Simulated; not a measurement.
# Pb2Cu2Br2O2, PBE with spin-orbit coupling: a self-consistent calculation at fixed positions

Program: an electronic-structure code (development build), plane waves with its own PAW datasets. The cell is a known structure type with other elements put in, then strained and with its atoms displaced. It was generated, and needn't be a real material.

## Input

Lengths are in Å, energies in eV and positions fractional. Keys for the starting density, mixing and convergence are left out.

```yaml
crystal:
  lattice:
    - [3.786183, 0.015105, 0.035959]
    - [0.015105, 3.949123, 0.048117]
    - [0.099992, 0.133799, 11.043181]
  atoms:
    - { symbol: Pb, position: [0.245203, 0.248708, 0.890654] }
    - { symbol: Pb, position: [0.762298, 0.762297, 0.103829] }
    - { symbol: Cu, position: [0.243345, 0.254218, 0.341214] }
    - { symbol: Cu, position: [0.75861, 0.743232, 0.655567] }
    - { symbol: Br, position: [0.2604, 0.25445, 0.600953] }
    - { symbol: Br, position: [0.746953, 0.749495, 0.403374] }
    - { symbol: O, position: [0.747544, 0.231951, 0.998815] }
    - { symbol: O, position: [0.24292, 0.751383, 0.999541] }
kpoints:
  mp_grid: { grid: [5, 5, 2], shift: [0.5, 0.5, 0.0] }
magnetization:
  noncollinear: true
  spin_orbit: true
scf:
  occupations: { method: fermi_dirac }
hamiltonian:
  pseudopotentials: { kind: paw_fr }
  xc: pbe
basis:
  ecutwfc: 420
```

## Result

- Free energy: -43840.3537 eV per cell, -5480.0442 eV per atom (its zero depends on the PAW datasets)
- Energy extrapolated to zero smearing: -43840.3511 eV per cell
- Valence electrons: 92
- k-points at the start of the run: 26
- Spin: spinor wavefunctions, with every site's spin moment under 0.01 μB

Electrons near each atom are the smooth valence density's integral over a sphere (radii in Å: Pb 1.40, Cu 1.40, Br 1.40, O 0.95). The spheres may overlap, only waves up to 11 Å⁻¹ are summed, and the values aren't ionic charges.

| Atom | Electrons |
|---|---|
| Pb 1 | 12.11 |
| Pb 2 | 12.16 |
| Cu 3 | 18.00 |
| Cu 4 | 18.03 |
| Br 5 | 6.02 |
| Br 6 | 6.01 |
| O 7 | 5.69 |
| O 8 | 5.68 |

Long-wave Fourier components of the smooth valence density, as its integral over the cell times exp(-iG·r), in electrons:

| h k l | d, Å | Re | Im |
|---|---|---|---|
| 0 0 1 | 11.039 | 1.40 | 0.35 |
| 0 0 2 | 5.520 | 6.14 | -0.08 |
| 0 1 0 | 3.948 | 0.14 | 0.00 |
| 1 0 0 | 3.786 | 2.29 | -0.02 |
| 0 1 1 | 3.746 | -8.42 | -0.75 |
| 0 1 -1 | 3.689 | 12.3 | 0.51 |
| 0 0 3 | 3.680 | 35.5 | 0.60 |
| 1 0 1 | 3.601 | -10.3 | -0.34 |
| 1 0 -1 | 3.561 | 10.9 | 0.04 |
| 0 1 2 | 3.249 | 38.5 | 1.10 |
| 0 1 -2 | 3.175 | -35.9 | 1.46 |
| 1 0 2 | 3.149 | 36.5 | 0.86 |
| 1 0 -2 | 3.095 | -36.8 | 1.60 |
| 0 0 4 | 2.760 | -27.0 | -1.24 |

This state isn't known to be the ground state.
